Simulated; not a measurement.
# Li2P2H4O4, r2SCAN: a self-consistent calculation at fixed positions

Program: an electronic-structure code (development build), plane waves with its own PAW datasets. The cell is strained, with displaced atoms. It was generated, and needn't be a real material.

## Input

Lengths are in Å, energies in eV and positions fractional. Keys for the starting density, mixing and convergence are left out.

```yaml
crystal:
  lattice:
    - [-0.284146, 5.382782, 0.010159]
    - [4.851159, -2.941677, 0.022627]
    - [2.026956, -0.121574, -6.322396]
  atoms:
    - { symbol: Li, position: [0.236945, 0.990772, 0.015861] }
    - { symbol: Li, position: [0.779046, 0.002247, 0.996109] }
    - { symbol: P, position: [0.803851, 0.610081, 0.727181] }
    - { symbol: P, position: [0.163823, 0.375177, 0.277131] }
    - { symbol: H, position: [0.665579, 0.720967, 0.566327] }
    - { symbol: H, position: [0.948379, 0.269, 0.410123] }
    - { symbol: H, position: [0.354507, 0.314624, 0.421401] }
    - { symbol: H, position: [0.028013, 0.690094, 0.582153] }
    - { symbol: O, position: [0.913848, 0.830511, 0.867546] }
    - { symbol: O, position: [0.08043, 0.154005, 0.131367] }
    - { symbol: O, position: [0.635565, 0.288522, 0.860987] }
    - { symbol: O, position: [0.387274, 0.741676, 0.142437] }
kpoints:
  mp_grid: { grid: [4, 4, 3], shift: [0.5, 0.0, 0.5] }
magnetization:
  spin_polarized: false
scf:
  occupations: { method: cold, width: 0.0133 }
  lower_state_search: "off"
hamiltonian:
  pseudopotentials: { kind: paw }
  xc: r2scan
basis:
  ecutwfc: 500
```

## Result

- Free energy: -4271.5650 eV per cell, -355.9637 eV per atom (its zero depends on the PAW datasets)
- Energy extrapolated to zero smearing: -4271.5650 eV per cell
- Valence electrons: 44
- k-points at the start of the run: 24
- Spin: not polarised

Electrons near each atom are the smooth valence density's integral over a sphere (radii in Å: Li 1.40, P 1.39, H 0.66, O 0.95). The spheres may overlap, only waves up to 11 Å⁻¹ are summed, and the values aren't ionic charges.

| Atom | Electrons |
|---|---|
| Li 1 | 3.96 |
| Li 2 | 4.31 |
| P 3 | 7.42 |
| P 4 | 6.46 |
| H 5 | 0.73 |
| H 6 | 0.93 |
| H 7 | 0.72 |
| H 8 | 0.83 |
| O 9 | 5.86 |
| O 10 | 5.82 |
| O 11 | 5.91 |
| O 12 | 5.73 |

Long-wave Fourier components of the smooth valence density, as its integral over the cell times exp(-iG·r), in electrons:

| h k l | d, Å | Re | Im |
|---|---|---|---|
| 0 0 1 | 6.334 | 15.8 | -0.30 |
| 1 -1 0 | 4.815 | 6.40 | -0.29 |
| 0 1 0 | 4.476 | 3.57 | 0.41 |
| 1 0 0 | 4.410 | 5.33 | 1.08 |
| 0 1 1 | 4.311 | 4.97 | -1.16 |
| 1 -1 -1 | 4.179 | -13.8 | -0.80 |
| 1 0 1 | 3.889 | -13.3 | 0.41 |
| 1 -1 1 | 3.561 | 15.7 | -0.29 |
| 1 0 -1 | 3.398 | 14.1 | 0.21 |
| 0 1 -1 | 3.230 | 9.97 | 1.47 |
| 0 0 2 | 3.167 | -0.67 | -0.06 |
| 0 1 2 | 3.050 | 9.40 | -1.48 |
| 1 -1 -2 | 2.872 | -8.48 | -0.14 |
| 1 -2 -1 | 2.798 | -1.40 | 0.36 |

This state isn't known to be the ground state.
